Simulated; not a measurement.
# I2CH2, r2SCAN with spin-orbit coupling: a self-consistent calculation at fixed positions

Program: an electronic-structure code (development build), plane waves with its own PAW datasets. The cell is strained, with displaced atoms. It was generated, and needn't be a real material.

## Input

Lengths are in Å, energies in eV and positions fractional. Keys for the starting density, mixing and convergence are left out.

```yaml
crystal:
  lattice:
    - [-3.754503, 0.096968, 2.422057]
    - [3.820705, -0.065123, 2.524393]
    - [-0.110562, 6.811565, 2.516856]
  atoms:
    - { symbol: I, position: [0.12039, 0.111326, 0.274981] }
    - { symbol: I, position: [0.342974, 0.382673, 0.723429] }
    - { symbol: C, position: [0.991057, 0.002566, 0.991467] }
    - { symbol: H, position: [0.766692, 0.979707, 0.987011] }
    - { symbol: H, position: [0.995991, 0.770518, 0.997637] }
kpoints:
  mp_grid: { grid: [5, 5, 3], shift: [0.0, 0.0, 0.5] }
magnetization:
  noncollinear: true
  spin_orbit: true
scf:
  occupations: { method: fermi_dirac }
hamiltonian:
  pseudopotentials: { kind: paw_fr }
  xc: r2scan
basis:
  ecutwfc: 500
```

## Result

- Free energy: -15314.7099 eV per cell, -3062.9420 eV per atom (its zero depends on the PAW datasets)
- Energy extrapolated to zero smearing: -15314.7099 eV per cell
- Valence electrons: 40
- k-points at the start of the run: 38
- Spin: spinor wavefunctions, with every site's spin moment under 0.01 μB

Electrons near each atom are the smooth valence density's integral over a sphere (radii in Å: I 1.40, C 1.06, H 0.66). The spheres may overlap, only waves up to 11 Å⁻¹ are summed, and the values aren't ionic charges.

| Atom | Electrons |
|---|---|
| I 1 | 15.01 |
| I 2 | 15.10 |
| C 3 | 4.20 |
| H 4 | 1.04 |
| H 5 | 0.90 |

Long-wave Fourier components of the smooth valence density, as its integral over the cell times exp(-iG·r), in electrons:

| h k l | d, Å | Re | Im |
|---|---|---|---|
| 0 0 1 | 6.790 | 0.43 | 0.23 |
| 0 1 0 | 4.019 | 4.03 | -15.5 |
| 0 1 1 | 3.992 | 4.07 | -14.7 |
| 1 0 1 | 3.953 | 5.06 | -11.4 |
| 1 0 0 | 3.878 | 5.80 | -17.5 |
| 1 -1 0 | 3.784 | 26.4 | 2.44 |
| 0 0 2 | 3.395 | -17.4 | 0.16 |
| 1 -1 1 | 3.367 | -3.87 | -0.34 |
| 1 -1 -1 | 3.247 | 2.72 | 0.00 |
| 0 1 -1 | 3.095 | 2.83 | 18.2 |
| 1 0 2 | 3.088 | 0.54 | 20.3 |
| 0 1 2 | 3.058 | 2.47 | 18.8 |
| 1 0 -1 | 2.984 | 1.26 | 15.8 |
| 1 -1 2 | 2.583 | -13.4 | -1.30 |

This state isn't known to be the ground state.
